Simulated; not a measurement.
# Sn2Hf2Pd2Li, r2SCAN: a self-consistent calculation at fixed positions

Program: an electronic-structure code (development build), plane waves with its own PAW datasets. The cell is a crystal's, with a point defect. It was generated, and needn't be a real material.

## Input

Lengths are in Å, energies in eV and positions fractional. Keys for the starting density, mixing and convergence are left out.

```yaml
crystal:
  lattice:
    - [-3.225284, -0.005792, 3.257519]
    - [3.207676, -0.018597, 3.239911]
    - [-0.012805, 6.520341, -0.024389]
  atoms:
    - { symbol: Sn, position: [0.033657, 0.975182, 0.508276] }
    - { symbol: Sn, position: [0.448156, 0.496266, 0.007863] }
    - { symbol: Hf, position: [0.990217, 0.020095, 0.971645] }
    - { symbol: Hf, position: [0.4816, 0.489605, 0.473242] }
    - { symbol: Pd, position: [0.025573, 0.522091, 0.25754] }
    - { symbol: Pd, position: [0.45046, 0.041093, 0.763643] }
    - { symbol: Li, position: [0.905656, 0.468116, 0.764752] }
kpoints:
  mp_grid: { grid: [4, 4, 3], shift: [0.0, 0.5, 0.0] }
magnetization:
  spin_polarized: false
scf:
  occupations: { method: fermi_dirac }
  lower_state_search: "off"
hamiltonian:
  pseudopotentials: { kind: paw }
  xc: r2scan
basis:
  ecutwfc: 500
```

## Result

- Free energy: -57722.5365 eV per cell, -8246.0766 eV per atom (its zero depends on the PAW datasets)
- Energy extrapolated to zero smearing: -57722.4954 eV per cell
- Valence electrons: 119
- k-points at the start of the run: 24
- Spin: not polarised

Electrons near each atom are the smooth valence density's integral over a sphere (radii in Å: Sn 1.40, Hf 1.40, Pd 1.40, Li 1.40). The spheres may overlap, only waves up to 11 Å⁻¹ are summed, and the values aren't ionic charges.

| Atom | Electrons |
|---|---|
| Sn 1 | 12.44 |
| Sn 2 | 12.47 |
| Hf 3 | 23.95 |
| Hf 4 | 23.89 |
| Pd 5 | 17.62 |
| Pd 6 | 17.66 |
| Li 7 | 3.12 |

Long-wave Fourier components of the smooth valence density, as its integral over the cell times exp(-iG·r), in electrons:

| h k l | d, Å | Re | Im |
|---|---|---|---|
| 0 0 1 | 6.520 | 0.84 | 2.81 |
| 1 0 0 | 4.584 | 2.89 | -12.5 |
| 0 1 0 | 4.559 | -2.85 | -4.87 |
| 1 0 -1 | 3.754 | 18.2 | 18.9 |
| 0 1 -1 | 3.751 | 15.0 | -35.4 |
| 1 0 1 | 3.746 | 18.5 | -14.5 |
| 0 1 1 | 3.722 | 26.7 | 28.7 |
| 0 0 2 | 3.260 | 25.2 | 14.4 |
| 1 1 0 | 3.249 | 27.4 | 6.20 |
| 1 -1 0 | 3.216 | 27.8 | -3.34 |
| 1 1 -1 | 2.916 | -6.99 | 0.12 |
| 1 1 1 | 2.899 | 5.30 | -2.80 |
| 1 -1 1 | 2.889 | 6.36 | 7.12 |
| 1 -1 -1 | 2.880 | -7.45 | 6.47 |

This state isn't known to be the ground state.
